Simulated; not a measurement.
# Bi2O4S6, r2SCAN: a self-consistent calculation at fixed positions

Program: an electronic-structure code (development build), plane waves with its own PAW datasets. The cell is a known structure type with other elements put in, at an estimated volume. It was generated, and needn't be a real material.

## Input

Lengths are in Å, energies in eV and positions fractional. Keys for the starting density, mixing and convergence are left out.

```yaml
crystal:
  lattice:
    - [4.497983, 5.325477, 0.0]
    - [4.497983, -5.325477, 0.0]
    - [0.0, 0.0, -5.360141]
  atoms:
    - { symbol: Bi, position: [0.6609, 0.3391, 0.75] }
    - { symbol: Bi, position: [0.3391, 0.6609, 0.25] }
    - { symbol: O, position: [0.8518, 0.8518, 0.0] }
    - { symbol: O, position: [0.1482, 0.1482, 0.5] }
    - { symbol: O, position: [0.1482, 0.1482, 0.0] }
    - { symbol: O, position: [0.8518, 0.8518, 0.5] }
    - { symbol: S, position: [0.1212, 0.8788, 0.75] }
    - { symbol: S, position: [0.8788, 0.1212, 0.25] }
    - { symbol: S, position: [0.6018, 0.8364, 0.75] }
    - { symbol: S, position: [0.3982, 0.1636, 0.25] }
    - { symbol: S, position: [0.8364, 0.6018, 0.25] }
    - { symbol: S, position: [0.1636, 0.3982, 0.75] }
kpoints:
  mp_grid: { grid: [3, 3, 4], shift: [0.5, 0.5, 0.5] }
magnetization:
  spin_polarized: false
scf:
  occupations: { method: gaussian, width: 0.0277 }
  lower_state_search: "off"
hamiltonian:
  pseudopotentials: { kind: paw }
  xc: r2scan
basis:
  ecutwfc: 500
```

## Result

- Free energy: -32508.6915 eV per cell, -2709.0576 eV per atom (its zero depends on the PAW datasets)
- Energy extrapolated to zero smearing: -32508.6871 eV per cell
- Valence electrons: 90
- k-points at the start of the run: 8
- Spin: not polarised

Electrons near each atom are the smooth valence density's integral over a sphere (radii in Å: Bi 1.40, O 0.95, S 1.32). The spheres may overlap, only waves up to 11 Å⁻¹ are summed, and the values aren't ionic charges.

| Atom | Electrons |
|---|---|
| Bi 1 | 12.46 |
| Bi 2 | 12.46 |
| O 3 | 5.35 |
| O 4 | 5.35 |
| O 5 | 5.35 |
| O 6 | 5.35 |
| S 7 | 4.78 |
| S 8 | 4.78 |
| S 9 | 4.89 |
| S 10 | 4.89 |
| S 11 | 4.89 |
| S 12 | 4.89 |

Long-wave Fourier components of the smooth valence density, as its integral over the cell times exp(-iG·r), in electrons:

| h k l | d, Å | Re | Im |
|---|---|---|---|
| 0 1 0 | 6.873 | 4.21 | 0.00 |
| 1 0 0 | 6.873 | 4.21 | 0.00 |
| 1 -1 0 | 5.325 | 13.6 | 0.00 |
| 1 1 0 | 4.498 | 8.45 | 0.00 |
| 0 1 1 | 4.227 | 10.2 | 0.00 |
| 0 1 -1 | 4.227 | -10.2 | 0.00 |
| 1 0 1 | 4.227 | -10.2 | 0.00 |
| 1 0 -1 | 4.227 | 10.2 | 0.00 |
| 1 -1 1 | 3.778 | 10.2 | 0.00 |
| 1 -1 -1 | 3.778 | -10.2 | 0.00 |
| 0 2 0 | 3.436 | -13.7 | 0.00 |
| 2 0 0 | 3.436 | -13.7 | 0.00 |
| 1 -2 0 | 3.302 | 25.5 | 0.00 |
| 2 -1 0 | 3.302 | 25.5 | 0.00 |

This state isn't known to be the ground state.
